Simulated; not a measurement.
# Tl2Be, ωPBEh: a self-consistent calculation at fixed positions

Program: an electronic-structure code (development build), plane waves with its own PAW datasets. The cell is a known structure type with other elements put in, at an estimated volume. It was generated, and needn't be a real material.

## Input

Lengths are in Å, energies in eV and positions fractional. Keys for the starting density, mixing and convergence are left out.

```yaml
crystal:
  lattice:
    - [0.0, 3.096807, 3.096807]
    - [3.096807, 0.0, 3.096807]
    - [3.096807, 3.096807, 0.0]
  atoms:
    - { symbol: Tl, position: [0.25, 0.25, 0.25] }
    - { symbol: Tl, position: [0.75, 0.75, 0.75] }
    - { symbol: Be, position: [0.0, 0.0, 0.0] }
kpoints:
  mp_grid: { grid: [3, 3, 3], shift: [0, 0, 0] }
magnetization:
  spin_polarized: false
scf:
  occupations: { method: fermi_dirac }
hamiltonian:
  pseudopotentials: { kind: paw }
  xc: wpbeh
basis:
  ecutwfc: 420
```

## Result

The hybrid ran on the mesh above. Its free energy and density were then corrected to a 5×5×5 mesh, by adding the change that a PBE run showed between the two meshes.

- Free energy: -22962.4568 eV per cell, -7654.1523 eV per atom (its zero depends on the PAW datasets)
- Valence electrons: 28
- k-points at the start of the run: 4
- Spin: not polarised

Electrons near each atom are the smooth valence density's integral over a sphere (radii in Å: Tl 1.40, Be 1.31). The spheres may overlap, only waves up to 11 Å⁻¹ are summed, and the values aren't ionic charges.

| Atom | Electrons |
|---|---|
| Tl 1 | 11.44 |
| Tl 2 | 11.44 |
| Be 3 | 1.74 |

Long-wave Fourier components of the smooth valence density, as its integral over the cell times exp(-iG·r), in electrons:

| h k l | d, Å | Re | Im |
|---|---|---|---|
| 0 1 0 | 3.576 | 0.79 | 0.00 |
| 1 0 0 | 3.576 | 0.79 | 0.00 |
| 0 0 1 | 3.576 | 0.79 | 0.00 |
| 1 1 1 | 3.576 | 0.79 | 0.00 |
| 0 1 1 | 3.097 | -13.7 | 0.00 |
| 1 0 1 | 3.097 | -13.7 | 0.00 |
| 1 1 0 | 3.097 | -13.7 | 0.00 |
| 0 1 -1 | 2.190 | 9.00 | 0.00 |
| 1 0 -1 | 2.190 | 9.00 | 0.00 |
| 1 1 2 | 2.190 | 9.00 | 0.00 |
| 1 2 1 | 2.190 | 9.00 | 0.00 |
| 1 -1 0 | 2.190 | 9.00 | 0.00 |
| 2 1 1 | 2.190 | 9.00 | 0.00 |
| 0 2 1 | 1.867 | -0.06 | 0.00 |

This state isn't known to be the ground state.
